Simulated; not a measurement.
# TbPd2Sn, PBE: a self-consistent calculation at fixed positions

Program: an electronic-structure code (development build), plane waves with its own PAW datasets. The cell is a crystal's, with a point defect. It was generated, and needn't be a real material.

## Input

Lengths are in Å, energies in eV and positions fractional. Keys for the starting density, mixing and convergence are left out.

```yaml
crystal:
  lattice:
    - [-0.03447, 3.411999, 3.452567]
    - [3.388579, -0.006658, 3.424755]
    - [3.381686, 3.377294, 0.000236]
  atoms:
    - { symbol: Tb, position: [0.963069, 0.045517, 0.061471] }
    - { symbol: Pd, position: [0.224322, 0.242769, 0.268784] }
    - { symbol: Pd, position: [0.756649, 0.701159, 0.712657] }
    - { symbol: Sn, position: [0.460598, 0.498808, 0.546204] }
kpoints:
  mp_grid: { grid: [5, 5, 5], shift: [0.0, 0.0, 0.0] }
magnetization:
  spin_polarized: false
scf:
  occupations: { method: fermi_dirac }
  lower_state_search: "off"
hamiltonian:
  pseudopotentials: { kind: paw }
  xc: pbe
basis:
  ecutwfc: 420
```

## Result

- Free energy: -29910.9995 eV per cell, -7477.7499 eV per atom (its zero depends on the PAW datasets)
- Energy extrapolated to zero smearing: -29910.5780 eV per cell
- Valence electrons: 69
- k-points at the start of the run: 63
- Spin: not polarised

Electrons near each atom are the smooth valence density's integral over a sphere (radii in Å: Tb 1.40, Pd 1.40, Sn 1.40). The spheres may overlap, only waves up to 11 Å⁻¹ are summed, and the values aren't ionic charges.

| Atom | Electrons |
|---|---|
| Tb 1 | 17.08 |
| Pd 2 | 17.32 |
| Pd 3 | 17.39 |
| Sn 4 | 12.32 |

Long-wave Fourier components of the smooth valence density, as its integral over the cell times exp(-iG·r), in electrons:

| h k l | d, Å | Re | Im |
|---|---|---|---|
| 1 0 0 | 3.978 | 6.72 | 0.93 |
| 0 1 0 | 3.936 | -0.19 | -4.65 |
| 1 1 1 | 3.925 | 8.02 | -3.93 |
| 0 0 1 | 3.924 | -1.53 | -2.69 |
| 1 1 0 | 3.438 | -3.43 | -4.43 |
| 0 1 1 | 3.402 | -5.06 | -16.2 |
| 1 0 1 | 3.398 | -3.73 | -5.36 |
| 1 0 -1 | 2.428 | 31.9 | 8.97 |
| 2 1 1 | 2.427 | 33.6 | 5.98 |
| 1 -1 0 | 2.419 | 33.1 | 4.16 |
| 1 2 1 | 2.409 | 29.5 | 1.58 |
| 0 1 -1 | 2.407 | 34.5 | 5.08 |
| 1 1 2 | 2.390 | 28.8 | -3.01 |
| 2 1 0 | 2.081 | 2.11 | -1.56 |

This state isn't known to be the ground state.
